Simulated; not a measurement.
# Sn4Zn4Ba2, a composed functional: a self-consistent calculation at fixed positions

Program: an electronic-structure code (development build), plane waves with its own PAW datasets. The cell is strained, with displaced atoms. It was generated, and needn't be a real material.

## Input

Lengths are in Å, energies in eV and positions fractional. Keys for the starting density, mixing and convergence are left out.

```yaml
crystal:
  lattice:
    - [4.781543, 0.093767, 0.049215]
    - [0.093767, 4.795173, -0.006614]
    - [0.118893, -0.015979, 11.632365]
  atoms:
    - { symbol: Sn, position: [0.986019, 0.506205, 0.862457] }
    - { symbol: Sn, position: [0.495651, 0.973935, 0.123821] }
    - { symbol: Zn, position: [0.002283, 0.498393, 0.60894] }
    - { symbol: Zn, position: [0.490498, 0.002032, 0.382307] }
    - { symbol: Ba, position: [0.012082, 0.493278, 0.248198] }
    - { symbol: Ba, position: [0.500763, 0.00543, 0.747489] }
    - { symbol: Sn, position: [0.999392, 0.013702, 0.496152] }
    - { symbol: Sn, position: [0.507248, 0.504923, 0.507408] }
    - { symbol: Zn, position: [0.996748, 0.995668, 0.006974] }
    - { symbol: Zn, position: [0.498276, 0.488202, 0.012723] }
kpoints:
  mp_grid: { grid: [3, 3, 1], shift: [0, 0, 0] }
magnetization:
  spin_polarized: false
scf:
  occupations: { method: fermi_dirac }
hamiltonian:
  pseudopotentials: { kind: paw }
  xc: { exchange: pbesol, correlation: pbesol, exx: { coeff: 0.381 } }
basis:
  ecutwfc: 420
```

## Result

The hybrid ran on the mesh above. Its free energy and density were then corrected to a 4×4×2 mesh, by adding the change that a PBEsol run showed between the two meshes.

- Free energy: -48953.2207 eV per cell, -4895.3221 eV per atom (its zero depends on the PAW datasets)
- Valence electrons: 124
- k-points at the start of the run: 5
- Spin: not polarised

Electrons near each atom are the smooth valence density's integral over a sphere (radii in Å: Sn 1.40, Zn 1.40, Ba 1.40). The spheres may overlap, only waves up to 11 Å⁻¹ are summed, and the values aren't ionic charges.

| Atom | Electrons |
|---|---|
| Sn 1 | 12.22 |
| Sn 2 | 12.34 |
| Zn 3 | 11.30 |
| Zn 4 | 11.21 |
| Ba 5 | 7.35 |
| Ba 6 | 7.35 |
| Sn 7 | 12.31 |
| Sn 8 | 12.30 |
| Zn 9 | 11.08 |
| Zn 10 | 11.09 |

Long-wave Fourier components of the smooth valence density, as its integral over the cell times exp(-iG·r), in electrons:

| h k l | d, Å | Re | Im |
|---|---|---|---|
| 0 0 1 | 11.630 | -2.92 | -0.83 |
| 0 0 2 | 5.815 | 32.0 | -3.51 |
| 0 1 0 | 4.792 | -0.13 | 0.45 |
| 1 0 0 | 4.778 | -0.04 | 0.11 |
| 1 0 1 | 4.452 | -2.64 | 17.3 |
| 0 1 -1 | 4.436 | 0.10 | 19.3 |
| 0 1 1 | 4.426 | 1.61 | -15.7 |
| 1 0 -1 | 4.388 | 0.80 | -16.3 |
| 0 0 3 | 3.877 | -5.84 | -4.00 |
| 1 0 2 | 3.730 | -1.12 | 3.39 |
| 0 1 -2 | 3.704 | -0.48 | -2.15 |
| 0 1 2 | 3.692 | 1.91 | 0.83 |
| 1 0 -2 | 3.655 | 0.17 | -1.90 |
| 1 1 0 | 3.452 | -8.34 | -2.53 |

This state isn't known to be the ground state.
